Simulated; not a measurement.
# CB2TbNi2, PBE: a self-consistent calculation at fixed positions

Program: an electronic-structure code (development build), plane waves with its own PAW datasets. The cell is disordered. It was generated, and needn't be a real material.

## Input

Lengths are in Å, energies in eV and positions fractional. Keys for the starting density, mixing and convergence are left out.

```yaml
crystal:
  lattice:
    - [4.140304, -0.038617, -0.218238]
    - [0.409351, 3.694944, -0.022582]
    - [-0.015799, 0.832454, 4.694906]
  atoms:
    - { symbol: C, position: [0.560009, 0.751767, 0.665842] }
    - { symbol: B, position: [0.763274, 0.274902, 0.377873] }
    - { symbol: B, position: [0.053029, 0.834198, 0.39773] }
    - { symbol: Tb, position: [0.036414, 0.051265, 0.867241] }
    - { symbol: Ni, position: [0.257878, 0.325287, 0.335641] }
    - { symbol: Ni, position: [0.580227, 0.820727, 0.234788] }
kpoints:
  mp_grid: { grid: [5, 5, 4], shift: [0.0, 0.5, 0.0] }
magnetization:
  spin_polarized: false
scf:
  occupations: { method: fermi_dirac }
  lower_state_search: "off"
hamiltonian:
  pseudopotentials: { kind: paw }
  xc: pbe
basis:
  ecutwfc: 420
```

## Result

- Free energy: -22177.5635 eV per cell, -3696.2606 eV per atom (its zero depends on the PAW datasets)
- Energy extrapolated to zero smearing: -22177.1697 eV per cell
- Valence electrons: 65
- k-points at the start of the run: 51
- Spin: not polarised

Electrons near each atom are the smooth valence density's integral over a sphere (radii in Å: C 1.06, B 1.15, Tb 1.40, Ni 1.38). The spheres may overlap, only waves up to 11 Å⁻¹ are summed, and the values aren't ionic charges.

| Atom | Electrons |
|---|---|
| C 1 | 3.33 |
| B 2 | 2.87 |
| B 3 | 2.91 |
| Tb 4 | 17.07 |
| Ni 5 | 18.27 |
| Ni 6 | 18.29 |

Long-wave Fourier components of the smooth valence density, as its integral over the cell times exp(-iG·r), in electrons:

| h k l | d, Å | Re | Im |
|---|---|---|---|
| 0 0 1 | 4.688 | -1.36 | -18.3 |
| 1 0 0 | 4.113 | -1.10 | -8.73 |
| 0 1 0 | 3.642 | 12.9 | -1.51 |
| 1 0 -1 | 3.214 | 10.4 | -13.9 |
| 0 1 1 | 3.154 | 13.4 | 11.6 |
| 1 0 1 | 2.983 | 3.42 | 22.8 |
| 1 1 0 | 2.893 | -11.3 | -8.53 |
| 0 1 -1 | 2.660 | 7.60 | -3.01 |
| 1 -1 0 | 2.587 | 22.4 | 19.3 |
| 1 1 1 | 2.562 | 13.3 | 17.2 |
| 1 -1 -1 | 2.449 | -12.6 | 1.09 |
| 1 1 -1 | 2.373 | 5.64 | -29.5 |
| 0 0 2 | 2.344 | -18.8 | 17.5 |
| 0 1 2 | 2.149 | 11.3 | -2.74 |

This state isn't known to be the ground state.
